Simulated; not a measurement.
# Te2Hf14, PBE: a self-consistent calculation at fixed positions

Program: an electronic-structure code (development build), plane waves with its own PAW datasets. The cell is a known structure type with other elements put in, at an estimated volume. It was generated, and needn't be a real material.

## Input

Lengths are in Å, energies in eV and positions fractional. Keys for the starting density, mixing and convergence are left out.

```yaml
crystal:
  lattice:
    - [3.519101, 0.0, 0.0]
    - [1.759551, -5.773628, 0.0]
    - [0.0, 0.0, -18.593358]
  atoms:
    - { symbol: Te, position: [0.148, 0.704, 0.75] }
    - { symbol: Te, position: [0.852, 0.296, 0.25] }
    - { symbol: Hf, position: [0.438, 0.124, 0.75] }
    - { symbol: Hf, position: [0.562, 0.876, 0.25] }
    - { symbol: Hf, position: [0.2448, 0.5104, 0.3546] }
    - { symbol: Hf, position: [0.7552, 0.4896, 0.8546] }
    - { symbol: Hf, position: [0.7552, 0.4896, 0.6454] }
    - { symbol: Hf, position: [0.2448, 0.5104, 0.1454] }
    - { symbol: Hf, position: [0.02, 0.96, 0.891] }
    - { symbol: Hf, position: [0.98, 0.04, 0.391] }
    - { symbol: Hf, position: [0.98, 0.04, 0.109] }
    - { symbol: Hf, position: [0.02, 0.96, 0.609] }
    - { symbol: Hf, position: [0.3577, 0.2846, 0.9874] }
    - { symbol: Hf, position: [0.6423, 0.7154, 0.4874] }
    - { symbol: Hf, position: [0.6423, 0.7154, 0.0126] }
    - { symbol: Hf, position: [0.3577, 0.2846, 0.5126] }
kpoints:
  mp_grid: { grid: [5, 3, 1], shift: [0.0, 0.0, 0.5] }
magnetization:
  spin_polarized: false
scf:
  occupations: { method: fermi_dirac }
  lower_state_search: "off"
hamiltonian:
  pseudopotentials: { kind: paw }
  xc: pbe
basis:
  ecutwfc: 420
```

## Result

- Free energy: -234060.7230 eV per cell, -14628.7952 eV per atom (its zero depends on the PAW datasets)
- Energy extrapolated to zero smearing: -234060.4762 eV per cell
- Valence electrons: 396
- k-points at the start of the run: 8
- Spin: not polarised

Electrons near each atom are the smooth valence density's integral over a sphere (radii in Å: Te 1.40, Hf 1.40). The spheres may overlap, only waves up to 11 Å⁻¹ are summed, and the values aren't ionic charges.

| Atom | Electrons |
|---|---|
| Te 1 | 14.38 |
| Te 2 | 14.38 |
| Hf 3 | 23.83 |
| Hf 4 | 23.83 |
| Hf 5 | 23.91 |
| Hf 6 | 23.91 |
| Hf 7 | 23.91 |
| Hf 8 | 23.91 |
| Hf 9 | 23.90 |
| Hf 10 | 23.90 |
| Hf 11 | 23.90 |
| Hf 12 | 23.90 |
| Hf 13 | 23.92 |
| Hf 14 | 23.92 |
| Hf 15 | 23.92 |
| Hf 16 | 23.92 |

Long-wave Fourier components of the smooth valence density, as its integral over the cell times exp(-iG·r), in electrons:

| h k l | d, Å | Re | Im |
|---|---|---|---|
| 0 0 2 | 9.297 | 13.1 | 0.00 |
| 0 1 0 | 5.774 | 2.55 | 0.00 |
| 0 1 1 | 5.514 | 3.87 | 0.00 |
| 0 1 -1 | 5.514 | -3.87 | 0.00 |
| 0 1 2 | 4.905 | -3.47 | 0.00 |
| 0 1 -2 | 4.905 | -3.47 | 0.00 |
| 0 0 4 | 4.648 | -4.70 | 0.00 |
| 0 1 3 | 4.225 | -3.60 | 0.00 |
| 0 1 -3 | 4.225 | 3.60 | 0.00 |
| 0 1 4 | 3.621 | 3.79 | 0.00 |
| 0 1 -4 | 3.621 | 3.79 | 0.00 |
| 1 0 0 | 3.366 | 7.49 | 0.00 |
| 1 1 0 | 3.366 | 7.50 | 0.00 |
| 1 0 1 | 3.312 | -18.0 | 0.00 |

This state isn't known to be the ground state.
